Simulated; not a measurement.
# As2Cu4, a composed functional: a self-consistent calculation at fixed positions

Program: an electronic-structure code (development build), plane waves with its own PAW datasets. The cell matches entry 1527863 of the Crystallography Open Database, at 0.987 times its volume per atom.

## Input

Lengths are in Å, energies in eV and positions fractional. Keys for the starting density, mixing and convergence are left out.

```yaml
crystal:
  lattice:
    - [3.771543, 0.0, 0.0]
    - [0.0, 3.771543, 0.0]
    - [0.0, 0.0, 5.916185]
  atoms:
    - { symbol: As, position: [0.0, 0.5, 0.709] }
    - { symbol: As, position: [0.5, 0.0, 0.291] }
    - { symbol: Cu, position: [0.0, 0.0, 0.0] }
    - { symbol: Cu, position: [0.5, 0.5, 0.0] }
    - { symbol: Cu, position: [0.0, 0.5, 0.303] }
    - { symbol: Cu, position: [0.5, 0.0, 0.697] }
kpoints:
  mp_grid: { grid: [3, 3, 2], shift: [0, 0, 0] }
magnetization:
  spin_polarized: false
scf:
  occupations: { method: fermi_dirac }
hamiltonian:
  pseudopotentials: { kind: paw }
  xc: { exchange: pbe, correlation: pbe, exx: { coeff: 0.378 } }
basis:
  ecutwfc: 420
```

## Result

The hybrid ran on the mesh above. Its free energy and density were then corrected to a 5×5×3 mesh, by adding the change that a PBE run showed between the two meshes.

- Free energy: -36211.6146 eV per cell, -6035.2691 eV per atom (its zero depends on the PAW datasets)
- Valence electrons: 106
- k-points at the start of the run: 6
- Spin: not polarised

Electrons near each atom are the smooth valence density's integral over a sphere (radii in Å: As 1.40, Cu 1.40). The spheres may overlap, only waves up to 11 Å⁻¹ are summed, and the values aren't ionic charges.

| Atom | Electrons |
|---|---|
| As 1 | 14.12 |
| As 2 | 14.12 |
| Cu 3 | 18.81 |
| Cu 4 | 18.81 |
| Cu 5 | 18.61 |
| Cu 6 | 18.61 |

Long-wave Fourier components of the smooth valence density, as its integral over the cell times exp(-iG·r), in electrons:

| h k l | d, Å | Re | Im |
|---|---|---|---|
| 0 0 1 | 5.916 | 16.9 | 0.00 |
| 0 1 1 | 3.180 | 0.00 | 8.24 |
| 0 1 -1 | 3.180 | 0.00 | -8.24 |
| 1 0 1 | 3.180 | 0.00 | -8.24 |
| 1 0 -1 | 3.180 | 0.00 | 8.24 |
| 0 0 2 | 2.958 | -11.0 | 0.00 |
| 1 1 0 | 2.667 | -18.4 | 0.00 |
| 1 -1 0 | 2.667 | -18.4 | 0.00 |
| 1 1 1 | 2.431 | 39.1 | 0.00 |
| 1 1 -1 | 2.431 | 39.1 | 0.00 |
| 1 -1 1 | 2.431 | 39.1 | 0.00 |
| 1 -1 -1 | 2.431 | 39.1 | 0.00 |
| 0 1 2 | 2.328 | 0.00 | -7.69 |
| 0 1 -2 | 2.328 | 0.00 | 7.69 |

This state isn't known to be the ground state.
